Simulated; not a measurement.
# Ba2Ge10, PBE: a self-consistent calculation at fixed positions

Program: an electronic-structure code (development build), plane waves with its own PAW datasets. The cell is a crystal's, with a point defect. It was generated, and needn't be a real material.

## Input

Lengths are in Å, energies in eV and positions fractional. Keys for the starting density, mixing and convergence are left out.

```yaml
crystal:
  lattice:
    - [-0.159543, 5.027357, -0.112151]
    - [8.403907, -0.273132, -0.00998]
    - [4.130389, 2.535003, -6.850048]
  atoms:
    - { symbol: Ba, position: [0.029185, 0.783288, 0.438316] }
    - { symbol: Ge, position: [0.96022, 0.223274, 0.554196] }
    - { symbol: Ge, position: [0.290544, 0.041342, 0.9228] }
    - { symbol: Ge, position: [0.70161, 0.958735, 0.086535] }
    - { symbol: Ge, position: [0.804602, 0.711615, 0.881572] }
    - { symbol: Ge, position: [0.809214, 0.411273, 0.882498] }
    - { symbol: Ge, position: [0.18752, 0.596749, 0.109203] }
    - { symbol: Ge, position: [0.197446, 0.296159, 0.112519] }
    - { symbol: Ge, position: [0.374773, 0.40739, 0.740558] }
    - { symbol: Ge, position: [0.368134, 0.846495, 0.743067] }
    - { symbol: Ba, position: [0.612071, 0.152865, 0.252056] }
    - { symbol: Ge, position: [0.629641, 0.595625, 0.256704] }
kpoints:
  mp_grid: { grid: [4, 3, 3], shift: [0.5, 0.0, 0.5] }
magnetization:
  spin_polarized: false
scf:
  occupations: { method: fermi_dirac }
  lower_state_search: "off"
hamiltonian:
  pseudopotentials: { kind: paw }
  xc: pbe
basis:
  ecutwfc: 420
```

## Result

- Free energy: -54844.7843 eV per cell, -4570.3987 eV per atom (its zero depends on the PAW datasets)
- Energy extrapolated to zero smearing: -54844.6708 eV per cell
- Valence electrons: 160
- k-points at the start of the run: 18
- Spin: not polarised

Electrons near each atom are the smooth valence density's integral over a sphere (radii in Å: Ba 1.40, Ge 1.40). The spheres may overlap, only waves up to 11 Å⁻¹ are summed, and the values aren't ionic charges.

| Atom | Electrons |
|---|---|
| Ba 1 | 7.42 |
| Ge 2 | 12.38 |
| Ge 3 | 12.78 |
| Ge 4 | 12.99 |
| Ge 5 | 12.91 |
| Ge 6 | 13.00 |
| Ge 7 | 12.87 |
| Ge 8 | 13.11 |
| Ge 9 | 12.76 |
| Ge 10 | 12.86 |
| Ba 11 | 7.78 |
| Ge 12 | 12.80 |

Long-wave Fourier components of the smooth valence density, as its integral over the cell times exp(-iG·r), in electrons:

| h k l | d, Å | Re | Im |
|---|---|---|---|
| 0 1 1 | 7.151 | -2.14 | 6.54 |
| 0 1 0 | 7.122 | -9.04 | -0.04 |
| 0 0 1 | 6.784 | 39.7 | 6.44 |
| 1 0 1 | 4.776 | 2.10 | -3.50 |
| 1 0 0 | 4.636 | -1.70 | -2.72 |
| 1 -1 0 | 4.432 | 4.24 | 5.28 |
| 0 2 1 | 4.196 | -11.5 | -2.70 |
| 1 1 1 | 4.188 | -7.44 | 8.89 |
| 0 1 2 | 3.989 | 3.78 | -11.5 |
| 0 1 -1 | 3.974 | -2.73 | 3.01 |
| 1 -1 1 | 3.777 | 14.0 | -11.6 |
| 1 -1 -1 | 3.648 | -14.5 | -0.09 |
| 1 1 2 | 3.630 | 17.4 | 0.12 |
| 0 2 2 | 3.575 | -4.87 | -4.50 |

This state isn't known to be the ground state.
